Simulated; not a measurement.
# Zr2Si2O8, a composed functional: a self-consistent calculation at fixed positions

Program: an electronic-structure code (development build), plane waves with its own PAW datasets. The cell is a known structure type with other elements put in, at an estimated volume. It was generated, and needn't be a real material.

## Input

Lengths are in Å, energies in eV and positions fractional. Keys for the starting density, mixing and convergence are left out.

```yaml
crystal:
  lattice:
    - [-3.24102, 3.24102, 2.940563]
    - [3.24102, -3.24102, 2.940563]
    - [3.24102, 3.24102, -2.940563]
  atoms:
    - { symbol: Zr, position: [0.875, 0.125, 0.75] }
    - { symbol: Zr, position: [0.125, 0.875, 0.25] }
    - { symbol: Si, position: [0.375, 0.625, 0.75] }
    - { symbol: Si, position: [0.625, 0.375, 0.25] }
    - { symbol: O, position: [0.2603, 0.1948, 0.0655] }
    - { symbol: O, position: [0.1948, 0.6293, 0.9345] }
    - { symbol: O, position: [0.6293, 0.1948, 0.4345] }
    - { symbol: O, position: [0.1948, 0.2603, 0.5655] }
    - { symbol: O, position: [0.7397, 0.8052, 0.9345] }
    - { symbol: O, position: [0.8052, 0.7397, 0.4345] }
    - { symbol: O, position: [0.3707, 0.8052, 0.5655] }
    - { symbol: O, position: [0.8052, 0.3707, 0.0655] }
kpoints:
  mp_grid: { grid: [4, 4, 4], shift: [0.5, 0.5, 0.5] }
magnetization:
  spin_polarized: false
scf:
  occupations: { method: fermi_dirac }
  lower_state_search: "off"
hamiltonian:
  pseudopotentials: { kind: paw }
  xc: { exchange: r2scan, correlation: pbesol }
basis:
  ecutwfc: 500
```

## Result

- Free energy: -14266.9921 eV per cell, -1188.9160 eV per atom (its zero depends on the PAW datasets)
- Energy extrapolated to zero smearing: -14266.9921 eV per cell
- Valence electrons: 80
- k-points at the start of the run: 11
- Spin: not polarised

Electrons near each atom are the smooth valence density's integral over a sphere (radii in Å: Zr 1.40, Si 1.40, O 0.95). The spheres may overlap, only waves up to 11 Å⁻¹ are summed, and the values aren't ionic charges.

| Atom | Electrons |
|---|---|
| Zr 1 | 10.30 |
| Zr 2 | 10.30 |
| Si 3 | 7.87 |
| Si 4 | 7.87 |
| O 5 | 6.00 |
| O 6 | 6.00 |
| O 7 | 6.00 |
| O 8 | 6.00 |
| O 9 | 6.00 |
| O 10 | 6.00 |
| O 11 | 6.00 |
| O 12 | 6.00 |

Long-wave Fourier components of the smooth valence density, as its integral over the cell times exp(-iG·r), in electrons:

| h k l | d, Å | Re | Im |
|---|---|---|---|
| 0 1 0 | 4.356 | 7.85 | 0.00 |
| 0 1 -1 | 4.356 | -7.85 | 0.00 |
| 1 0 0 | 4.356 | 7.85 | 0.00 |
| 1 0 -1 | 4.356 | 7.85 | 0.00 |
| 1 -1 1 | 3.241 | -20.8 | 0.00 |
| 1 -1 -1 | 3.241 | 20.8 | 0.00 |
| 0 1 1 | 2.600 | -3.95 | 0.00 |
| 0 1 -2 | 2.600 | 3.95 | 0.00 |
| 1 0 1 | 2.600 | 3.95 | 0.00 |
| 1 0 -2 | 2.600 | 3.95 | 0.00 |
| 1 -2 0 | 2.600 | 3.95 | 0.00 |
| 1 -2 1 | 2.600 | 3.95 | 0.00 |
| 2 -1 0 | 2.600 | 3.95 | 0.00 |
| 2 -1 -1 | 2.600 | -3.95 | 0.00 |

This state isn't known to be the ground state.
